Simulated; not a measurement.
# Cd23PbLu8, a composed functional: a self-consistent calculation at fixed positions

Program: an electronic-structure code (development build), plane waves with its own PAW datasets. The cell is a crystal's, with a point defect. It was generated, and needn't be a real material.

## Input

Lengths are in Å, energies in eV and positions fractional. Keys for the starting density, mixing and convergence are left out.

```yaml
crystal:
  lattice:
    - [7.602698, -0.23767, 4.925073]
    - [3.868123, -5.565292, -4.763048]
    - [3.439504, 5.314668, -9.570585]
  atoms:
    - { symbol: Cd, position: [0.50167, 0.605203, 0.818028] }
    - { symbol: Cd, position: [0.241948, 0.879243, 0.065712] }
    - { symbol: Cd, position: [0.991338, 0.117541, 0.310575] }
    - { symbol: Cd, position: [0.756876, 0.357012, 0.553419] }
    - { symbol: Cd, position: [0.252971, 0.621433, 0.447372] }
    - { symbol: Cd, position: [0.00976, 0.862054, 0.696811] }
    - { symbol: Cd, position: [0.74808, 0.122515, 0.937165] }
    - { symbol: Cd, position: [0.502266, 0.362678, 0.198712] }
    - { symbol: Cd, position: [0.3265, 0.977041, 0.801353] }
    - { symbol: Cd, position: [0.065085, 0.233163, 0.039493] }
    - { symbol: Cd, position: [0.811954, 0.491041, 0.287364] }
    - { symbol: Pb, position: [0.567366, 0.738181, 0.534291] }
    - { symbol: Cd, position: [0.418493, 0.258178, 0.454906] }
    - { symbol: Cd, position: [0.182808, 0.517625, 0.710649] }
    - { symbol: Cd, position: [0.936897, 0.75621, 0.952373] }
    - { symbol: Cd, position: [0.674827, 0.012505, 0.205211] }
    - { symbol: Lu, position: [0.154189, 0.489783, 0.217096] }
    - { symbol: Lu, position: [0.655794, 0.981974, 0.719021] }
    - { symbol: Lu, position: [0.398295, 0.224808, 0.964915] }
    - { symbol: Lu, position: [0.908635, 0.721344, 0.46679] }
    - { symbol: Lu, position: [0.097082, 0.283837, 0.53596] }
    - { symbol: Lu, position: [0.592919, 0.77817, 0.029665] }
    - { symbol: Lu, position: [0.334483, 0.026525, 0.288063] }
    - { symbol: Lu, position: [0.860427, 0.517352, 0.791988] }
    - { symbol: Cd, position: [0.273386, 0.908522, 0.55916] }
    - { symbol: Cd, position: [0.026702, 0.168108, 0.811587] }
    - { symbol: Cd, position: [0.775811, 0.406955, 0.068825] }
    - { symbol: Cd, position: [0.526123, 0.663592, 0.310929] }
    - { symbol: Cd, position: [0.491347, 0.35325, 0.705709] }
    - { symbol: Cd, position: [0.225819, 0.58891, 0.945321] }
    - { symbol: Cd, position: [0.976729, 0.8396, 0.186003] }
    - { symbol: Cd, position: [0.739187, 0.0891, 0.44369] }
kpoints:
  mp_grid: { grid: [2, 3, 2], shift: [0.0, 0.5, 0.5] }
magnetization:
  spin_polarized: false
scf:
  occupations: { method: fermi_dirac }
  lower_state_search: "off"
hamiltonian:
  pseudopotentials: { kind: paw }
  xc: { exchange: { rpbe: 0.54, slater: 0.46 }, correlation: pbesol }
basis:
  ecutwfc: 420
```

## Result

- Free energy: -316732.7548 eV per cell, -9897.8986 eV per atom (its zero depends on the PAW datasets)
- Energy extrapolated to zero smearing: -316732.5221 eV per cell
- Valence electrons: 674
- k-points at the start of the run: 6
- Spin: not polarised

Electrons near each atom are the smooth valence density's integral over a sphere (radii in Å: Cd 1.40, Pb 1.40, Lu 1.40). The spheres may overlap, only waves up to 11 Å⁻¹ are summed, and the values aren't ionic charges.

| Atom | Electrons |
|---|---|
| Cd 1 | 18.75 |
| Cd 2 | 18.74 |
| Cd 3 | 18.72 |
| Cd 4 | 18.73 |
| Cd 5 | 18.76 |
| Cd 6 | 18.73 |
| Cd 7 | 18.74 |
| Cd 8 | 18.72 |
| Cd 9 | 18.76 |
| Cd 10 | 18.79 |
| Cd 11 | 18.79 |
| Pb 12 | 12.12 |
| Cd 13 | 18.75 |
| Cd 14 | 18.80 |
| Cd 15 | 18.79 |
| Cd 16 | 18.75 |
| Lu 17 | 22.73 |
| Lu 18 | 22.71 |
| Lu 19 | 22.73 |
| Lu 20 | 22.73 |
| Lu 21 | 22.72 |
| Lu 22 | 22.73 |
| Lu 23 | 22.75 |
| Lu 24 | 22.73 |
| Cd 25 | 18.74 |
| Cd 26 | 18.75 |
| Cd 27 | 18.74 |
| Cd 28 | 18.76 |
| Cd 29 | 18.75 |
| Cd 30 | 18.76 |
| Cd 31 | 18.75 |
| Cd 32 | 18.75 |

Long-wave Fourier components of the smooth valence density, as its integral over the cell times exp(-iG·r), in electrons:

| h k l | d, Å | Re | Im |
|---|---|---|---|
| 0 0 1 | 10.547 | 10.5 | -1.95 |
| 1 0 0 | 8.715 | 10.9 | -5.63 |
| 1 0 -1 | 7.773 | -8.49 | 0.21 |
| 0 1 0 | 7.758 | -1.74 | -6.40 |
| 0 1 1 | 7.596 | 3.23 | 1.92 |
| 1 1 0 | 6.376 | -5.51 | 9.81 |
| 1 0 1 | 6.002 | 2.15 | 5.49 |
| 1 -1 -1 | 5.766 | 7.45 | 5.87 |
| 1 1 1 | 5.687 | -9.97 | -4.49 |
| 0 1 -1 | 5.433 | 6.56 | 9.76 |
| 1 -1 0 | 5.348 | -12.4 | -6.32 |
| 0 0 2 | 5.274 | -4.94 | 14.7 |
| 0 1 2 | 5.269 | 3.82 | -5.59 |
| 1 1 -1 | 5.252 | 1.82 | -5.71 |

This state isn't known to be the ground state.
